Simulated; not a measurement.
# Te2, a composed functional: a self-consistent calculation at fixed positions

Program: an electronic-structure code (development build), plane waves with its own PAW datasets. The cell is a known structure type with other elements put in, at an estimated volume. It was generated, and needn't be a real material.

## Input

Lengths are in Å, energies in eV and positions fractional. Keys for the starting density, mixing and convergence are left out.

```yaml
crystal:
  lattice:
    - [1.645208, 2.849583, 0.0]
    - [-1.645208, 2.849583, 0.0]
    - [0.0, 0.0, 6.205318]
  atoms:
    - { symbol: Te, position: [0.33333, 0.33334, 0.25] }
    - { symbol: Te, position: [0.66666, 0.66667, 0.75] }
kpoints:
  mp_grid: { grid: [6, 6, 3], shift: [0.0, 0.0, 0.5] }
magnetization:
  spin_polarized: false
scf:
  occupations: { method: fermi_dirac }
  lower_state_search: "off"
hamiltonian:
  pseudopotentials: { kind: paw }
  xc:
    exchange: { pbe: { weight: 1.0, kappa: 0.912, mu: 0.2253 } }
    correlation: { pbe: { weight: 1.0, beta: 0.0776 } }
basis:
  ecutwfc: 420
```

## Result

- Free energy: -13965.0678 eV per cell, -6982.5339 eV per atom (its zero depends on the PAW datasets)
- Energy extrapolated to zero smearing: -13965.0231 eV per cell
- Valence electrons: 32
- k-points at the start of the run: 14
- Spin: not polarised

Electrons near each atom are the smooth valence density's integral over a sphere (radii in Å: Te 1.40). The spheres may overlap, only waves up to 11 Å⁻¹ are summed, and the values aren't ionic charges.

| Atom | Electrons |
|---|---|
| Te 1 | 13.89 |
| Te 2 | 13.89 |

Long-wave Fourier components of the smooth valence density, as its integral over the cell times exp(-iG·r), in electrons:

| h k l | d, Å | Re | Im |
|---|---|---|---|
| 0 0 2 | 3.103 | -19.1 | 0.00 |
| 0 1 0 | 2.850 | -8.90 | 0.00 |
| 1 0 0 | 2.850 | -8.90 | 0.00 |
| 1 1 0 | 2.850 | -8.90 | 0.00 |
| 0 1 1 | 2.590 | -14.0 | 0.00 |
| 0 1 -1 | 2.590 | 14.0 | 0.00 |
| 1 0 1 | 2.590 | -14.0 | 0.00 |
| 1 0 -1 | 2.590 | 14.0 | 0.00 |
| 1 1 1 | 2.590 | 14.0 | 0.00 |
| 1 1 -1 | 2.590 | -14.0 | 0.00 |
| 0 1 2 | 2.099 | 6.35 | 0.00 |
| 0 1 -2 | 2.099 | 6.35 | 0.00 |
| 1 0 2 | 2.099 | 6.35 | 0.00 |
| 1 0 -2 | 2.099 | 6.35 | 0.00 |

This state isn't known to be the ground state.
